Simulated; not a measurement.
# TeCe2O2, r2SCAN: a self-consistent calculation at fixed positions

Program: an electronic-structure code (development build), plane waves with its own PAW datasets. The cell is strained, with displaced atoms. It was generated, and needn't be a real material.

## Input

Lengths are in Å, energies in eV and positions fractional. Keys for the starting density, mixing and convergence are left out.

```yaml
crystal:
  lattice:
    - [-0.003286, 4.051987, 0.143709]
    - [4.119249, -0.003286, -0.042339]
    - [2.125091, 1.796562, -6.331097]
  atoms:
    - { symbol: Te, position: [0.978511, 0.974615, 0.004941] }
    - { symbol: Ce, position: [0.344625, 0.362381, 0.317854] }
    - { symbol: Ce, position: [0.688843, 0.664238, 0.661663] }
    - { symbol: O, position: [0.258017, 0.763478, 0.497459] }
    - { symbol: O, position: [0.781077, 0.25823, 0.493777] }
kpoints:
  mp_grid: { grid: [5, 5, 3], shift: [0.0, 0.5, 0.5] }
magnetization:
  spin_polarized: false
scf:
  occupations: { method: fermi_dirac }
  lower_state_search: standard
hamiltonian:
  pseudopotentials: { kind: paw }
  xc: r2scan
basis:
  ecutwfc: 500
```

## Result

- Free energy: -21321.2954 eV per cell, -4264.2591 eV per atom (its zero depends on the PAW datasets)
- Energy extrapolated to zero smearing: -21321.0532 eV per cell
- Valence electrons: 52
- k-points at the start of the run: 38
- Spin: not polarised

Electrons near each atom are the smooth valence density's integral over a sphere (radii in Å: Te 1.40, Ce 1.40, O 0.95). The spheres may overlap, only waves up to 11 Å⁻¹ are summed, and the values aren't ionic charges.

| Atom | Electrons |
|---|---|
| Te 1 | 14.21 |
| Ce 2 | 9.39 |
| Ce 3 | 9.42 |
| O 4 | 5.78 |
| O 5 | 5.77 |

Long-wave Fourier components of the smooth valence density, as the integral over the cell of the density times exp(-iG·r), in electrons:

| h k l | d, Å | Re | Im |
|---|---|---|---|
| 0 0 1 | 6.369 | -6.14 | -1.33 |
| 0 1 1 | 3.943 | 5.40 | 1.63 |
| 1 0 0 | 3.936 | 6.08 | 2.14 |
| 0 1 0 | 3.895 | 3.96 | 2.47 |
| 1 0 1 | 3.778 | 3.60 | 1.53 |
| 0 0 2 | 3.184 | 13.8 | -0.83 |
| 1 0 -1 | 3.038 | 18.0 | 0.09 |
| 0 1 2 | 2.987 | 18.9 | 1.33 |
| 0 1 -1 | 2.926 | 17.7 | 0.46 |
| 1 -1 0 | 2.886 | 8.73 | 0.08 |
| 1 1 1 | 2.885 | 8.49 | 2.73 |
| 1 0 2 | 2.830 | 17.6 | 0.82 |
| 1 -1 -1 | 2.696 | 12.4 | -0.26 |
| 1 1 0 | 2.664 | 13.0 | 1.43 |

This state isn't known to be the ground state. Spin polarisation was switched off, and a magnetic state may lie much lower.
